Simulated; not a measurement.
# H3LiEu, r2SCAN: a self-consistent calculation at fixed positions

Program: an electronic-structure code (development build), plane waves with its own PAW datasets. The cell is strained, with displaced atoms. It was generated, and needn't be a real material.

## Input

Lengths are in Å, energies in eV and positions fractional. Keys for the starting density, mixing and convergence are left out.

```yaml
crystal:
  lattice:
    - [3.645669, -0.011669, -0.003419]
    - [-0.011669, 3.685825, 0.017912]
    - [-0.003419, 0.017912, 3.63356]
  atoms:
    - { symbol: H, position: [0.430892, 0.995633, 0.97771] }
    - { symbol: H, position: [0.022526, 0.508375, 0.961045] }
    - { symbol: H, position: [0.955765, 0.000984, 0.498625] }
    - { symbol: Li, position: [0.972641, 0.020438, 0.978389] }
    - { symbol: Eu, position: [0.510374, 0.459592, 0.493922] }
kpoints:
  mp_grid: { grid: [5, 5, 5], shift: [0.5, 0.0, 0.5] }
magnetization:
  spin_polarized: false
scf:
  occupations: { method: fermi_dirac }
  lower_state_search: standard
hamiltonian:
  pseudopotentials: { kind: paw }
  xc: r2scan
basis:
  ecutwfc: 500
```

## Result

- Free energy: -9028.3957 eV per cell, -1805.6791 eV per atom (its zero depends on the PAW datasets)
- Energy extrapolated to zero smearing: -9028.3185 eV per cell
- Valence electrons: 23
- k-points at the start of the run: 63
- Spin: not polarised

Electrons near each atom are the smooth valence density's integral over a sphere (radii in Å: H 0.66, Li 1.40, Eu 1.40). The spheres may overlap, only waves up to 11 Å⁻¹ are summed, and the values aren't ionic charges.

| Atom | Electrons |
|---|---|
| H 1 | 0.67 |
| H 2 | 0.67 |
| H 3 | 0.68 |
| Li 4 | 3.37 |
| Eu 5 | 14.79 |

Long-wave Fourier components of the smooth valence density, as its integral over the cell times exp(-iG·r), in electrons:

| h k l | d, Å | Re | Im |
|---|---|---|---|
| 0 1 0 | 3.686 | -8.01 | -3.10 |
| 1 0 0 | 3.646 | -8.26 | 0.87 |
| 0 0 1 | 3.633 | -8.32 | 0.20 |
| 0 1 1 | 2.600 | 9.15 | 2.42 |
| 1 -1 0 | 2.600 | 9.02 | -2.14 |
| 1 1 0 | 2.584 | 9.34 | 1.67 |
| 1 0 -1 | 2.576 | 9.35 | -1.46 |
| 0 1 -1 | 2.575 | 9.17 | 1.46 |
| 1 0 1 | 2.571 | 9.42 | -0.21 |
| 1 -1 -1 | 2.123 | -6.16 | 2.41 |
| 1 1 1 | 2.111 | -6.32 | -1.68 |
| 1 -1 1 | 2.106 | -6.32 | 1.90 |
| 1 1 -1 | 2.100 | -6.36 | -1.18 |
| 0 2 0 | 1.843 | 7.18 | 2.13 |

This state isn't known to be the ground state.
